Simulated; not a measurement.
# Er2P2, PBE +U: a self-consistent calculation at fixed positions

Program: an electronic-structure code (development build), plane waves with its own PAW datasets. The cell is a known structure type with other elements put in, at an estimated volume. It was generated, and needn't be a real material.

## Input

Lengths are in Å, energies in eV and positions fractional. Keys for the starting density, mixing and convergence are left out.

```yaml
crystal:
  lattice:
    - [5.68487987, 2.84243993, 2.84243993]
    - [2.84243993, 5.68487987, 2.84243993]
    - [2.84243993, 2.84243993, 5.68487987]
  atoms:
    - { symbol: Er, position: [0.0, 0.0, 0.0], spin: 3.0 }
    - { symbol: Er, position: [0.5, 0.5, 0.5], spin: 3.0 }
    - { symbol: P, position: [0.25, 0.25, 0.25] }
    - { symbol: P, position: [0.75, 0.75, 0.75] }
kpoints:
  mp_grid: { grid: [5, 5, 5], shift: [0.5, 0.5, 0.5] }
magnetization:
  spin_polarized: true
scf:
  occupations: { method: fermi_dirac, width: 0.048 }
hamiltonian:
  pseudopotentials: { kind: paw }
  xc: pbe
  hubbard:
    projectors: all-electron-ortho-atomic
    sites: [{ species: Er, l: f, u_eff: 4.72 }]
basis:
  ecutwfc: 420
```

## Result

- Free energy: -25690.7575 eV per cell, -6422.6894 eV per atom (its zero depends on the PAW datasets)
- Energy extrapolated to zero smearing: -25690.7551 eV per cell
- Valence electrons: 54
- k-points at the start of the run: 63 (the crystal's symmetry wasn't imposed)
- Spin: collinear
- Total spin moment of the cell: about 6.0 μB

Electrons near each atom are the smooth valence density's integral over a sphere (radii in Å: Er 1.40, P 1.39). The spheres may overlap, only waves up to 11 Å⁻¹ are summed, and the values aren't ionic charges. The spin moments are the program's own, from other spheres that don't overlap.

| Atom | Electrons | Spin moment, μB |
|---|---|---|
| Er 1 | 19.78 | 2.98 |
| Er 2 | 19.78 | 2.98 |
| P 3 | 4.60 | -0.02 |
| P 4 | 4.60 | -0.02 |

Long-wave Fourier components of the smooth valence density, as its integral over the cell times exp(-iG·r), in electrons:

| h k l | d, Å | Re | Im |
|---|---|---|---|
| 1 1 0 | 3.282 | 25.9 | 0.00 |
| 1 0 1 | 3.282 | 25.9 | 0.00 |
| 0 1 1 | 3.282 | 25.9 | 0.00 |
| 2 2 2 | 3.282 | 25.9 | 0.00 |
| 1 2 1 | 2.842 | 30.9 | 0.00 |
| 1 1 2 | 2.842 | 30.9 | 0.00 |
| 2 1 1 | 2.842 | 30.9 | 0.00 |
| 0 1 -1 | 2.010 | 20.9 | 0.00 |
| 1 0 -1 | 2.010 | 20.9 | 0.00 |
| 1 -1 0 | 2.010 | 20.9 | 0.00 |
| 2 3 3 | 2.010 | 20.9 | 0.00 |
| 3 2 3 | 2.010 | 20.9 | 0.00 |
| 3 3 2 | 2.010 | 20.9 | 0.00 |
| 0 0 2 | 1.714 | 16.7 | 0.00 |

This state isn't known to be the ground state. An open f shell has many self-consistent states, and a run often ends in a higher one.
